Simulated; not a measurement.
# Cl2F8Br2, a composed functional: a self-consistent calculation at fixed positions

Program: an electronic-structure code (development build), plane waves with its own PAW datasets. The cell is a known structure type with other elements put in, at an estimated volume. It was generated, and needn't be a real material.

## Input

Lengths are in Å, energies in eV and positions fractional. Keys for the starting density, mixing and convergence are left out.

```yaml
crystal:
  lattice:
    - [0.0, 5.98873, 0.0]
    - [5.98873, 0.0, 0.0]
    - [2.994365, 2.994365, -5.386945]
  atoms:
    - { symbol: Cl, position: [0.25, 0.25, 0.5] }
    - { symbol: Cl, position: [0.75, 0.75, 0.5] }
    - { symbol: F, position: [0.773, 0.273, 0.758] }
    - { symbol: F, position: [0.273, 0.469, 0.758] }
    - { symbol: F, position: [0.469, 0.969, 0.758] }
    - { symbol: F, position: [0.969, 0.773, 0.758] }
    - { symbol: F, position: [0.727, 0.531, 0.242] }
    - { symbol: F, position: [0.227, 0.727, 0.242] }
    - { symbol: F, position: [0.031, 0.227, 0.242] }
    - { symbol: F, position: [0.531, 0.031, 0.242] }
    - { symbol: Br, position: [0.5, 0.0, 0.0] }
    - { symbol: Br, position: [0.0, 0.5, 0.0] }
kpoints:
  mp_grid: { grid: [4, 4, 4], shift: [0.0, 0.0, 0.5] }
magnetization:
  spin_polarized: false
scf:
  occupations: { method: fermi_dirac, width: 0.0208 }
  lower_state_search: "off"
hamiltonian:
  pseudopotentials: { kind: paw }
  xc:
    exchange: { pbe: { weight: 1.0, kappa: 1.078, mu: 0.1356 } }
    correlation: lyp
basis:
  ecutwfc: 420
```

## Result

- Free energy: -13997.8910 eV per cell, -1166.4909 eV per atom (its zero depends on the PAW datasets)
- Energy extrapolated to zero smearing: -13997.8811 eV per cell
- Valence electrons: 84
- k-points at the start of the run: 11
- Spin: not polarised

Electrons near each atom are the smooth valence density's integral over a sphere (radii in Å: Cl 1.28, F 0.96, Br 1.40). The spheres may overlap, only waves up to 11 Å⁻¹ are summed, and the values aren't ionic charges.

| Atom | Electrons |
|---|---|
| Cl 1 | 5.81 |
| Cl 2 | 5.81 |
| F 3 | 6.64 |
| F 4 | 6.64 |
| F 5 | 6.64 |
| F 6 | 6.64 |
| F 7 | 6.64 |
| F 8 | 6.64 |
| F 9 | 6.64 |
| F 10 | 6.64 |
| Br 11 | 7.08 |
| Br 12 | 7.08 |

Long-wave Fourier components of the smooth valence density, as its integral over the cell times exp(-iG·r), in electrons:

| h k l | d, Å | Re | Im |
|---|---|---|---|
| 0 0 1 | 5.387 | 1.17 | 0.00 |
| 1 1 1 | 4.235 | -14.8 | 0.00 |
| 1 -1 0 | 4.235 | -14.8 | 0.00 |
| 1 1 0 | 3.329 | -14.4 | 0.00 |
| 1 1 2 | 3.329 | -14.4 | 0.00 |
| 1 -1 1 | 3.329 | -14.4 | 0.00 |
| 1 -1 -1 | 3.329 | -14.4 | 0.00 |
| 0 2 1 | 2.994 | -2.61 | 0.00 |
| 2 0 1 | 2.994 | -2.61 | 0.00 |
| 0 0 2 | 2.693 | -30.4 | 0.00 |
| 0 2 0 | 2.617 | -2.50 | 0.00 |
| 0 2 2 | 2.617 | -2.50 | 0.00 |
| 2 0 0 | 2.617 | -2.50 | 0.00 |
| 2 0 2 | 2.617 | -2.50 | 0.00 |

This state isn't known to be the ground state.
